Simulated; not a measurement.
# Sr2Bi4P4, r2SCAN: a self-consistent calculation at fixed positions

Program: an electronic-structure code (development build), plane waves with its own PAW datasets. The cell is a crystal's, with a point defect. It was generated, and needn't be a real material.

## Input

Lengths are in Å, energies in eV and positions fractional. Keys for the starting density, mixing and convergence are left out.

```yaml
crystal:
  lattice:
    - [2.258864, 3.792513, 0.021249]
    - [-2.180848, 3.74747, -0.017649]
    - [0.169214, 0.009042, 18.607416]
  atoms:
    - { symbol: Sr, position: [0.958138, 0.043145, 0.506759] }
    - { symbol: Sr, position: [0.952957, 0.020589, 0.000677] }
    - { symbol: Bi, position: [0.709587, 0.609199, 0.328664] }
    - { symbol: P, position: [0.326339, 0.351548, 0.825063] }
    - { symbol: Bi, position: [0.703899, 0.607336, 0.175214] }
    - { symbol: Bi, position: [0.315593, 0.309283, 0.681892] }
    - { symbol: P, position: [0.346905, 0.296468, 0.396748] }
    - { symbol: P, position: [0.665855, 0.716318, 0.891588] }
    - { symbol: P, position: [0.3411, 0.341724, 0.109021] }
    - { symbol: Bi, position: [0.6415, 0.617995, 0.600519] }
kpoints:
  mp_grid: { grid: [5, 5, 1], shift: [0.0, 0.5, 0.5] }
magnetization:
  spin_polarized: false
scf:
  occupations: { method: cold, width: 0.0166 }
  lower_state_search: "off"
hamiltonian:
  pseudopotentials: { kind: paw }
  xc: r2scan
basis:
  ecutwfc: 500
```

## Result

- Free energy: -59789.7422 eV per cell, -5978.9742 eV per atom (its zero depends on the PAW datasets)
- Energy extrapolated to zero smearing: -59789.7424 eV per cell
- Valence electrons: 100
- k-points at the start of the run: 13
- Spin: not polarised

Electrons near each atom are the smooth valence density's integral over a sphere (radii in Å: Sr 1.40, Bi 1.40, P 1.39). The spheres may overlap, only waves up to 11 Å⁻¹ are summed, and the values aren't ionic charges.

| Atom | Electrons |
|---|---|
| Sr 1 | 8.13 |
| Sr 2 | 7.98 |
| Bi 3 | 12.79 |
| P 4 | 4.01 |
| Bi 5 | 12.82 |
| Bi 6 | 12.88 |
| P 7 | 4.34 |
| P 8 | 4.11 |
| P 9 | 4.39 |
| Bi 10 | 13.16 |

Long-wave Fourier components of the smooth valence density, as its integral over the cell times exp(-iG·r), in electrons:

| h k l | d, Å | Re | Im |
|---|---|---|---|
| 0 0 1 | 18.605 | -12.4 | -2.24 |
| 0 0 2 | 9.303 | -2.35 | -16.1 |
| 0 0 3 | 6.202 | 10.0 | 8.13 |
| 0 0 4 | 4.651 | -15.0 | 2.26 |
| 1 0 0 | 3.860 | -9.90 | 16.4 |
| 1 0 1 | 3.791 | 22.9 | -4.12 |
| 0 1 0 | 3.791 | -18.9 | 3.16 |
| 1 1 0 | 3.769 | -9.49 | -14.7 |
| 1 0 -1 | 3.767 | -12.9 | 0.58 |
| 0 1 -1 | 3.726 | -6.29 | -5.24 |
| 0 0 5 | 3.721 | 2.01 | 8.53 |
| 0 1 1 | 3.704 | 18.2 | 6.11 |
| 1 1 1 | 3.695 | -12.1 | 5.99 |
| 1 1 -1 | 3.694 | 16.0 | 6.03 |

This state isn't known to be the ground state.
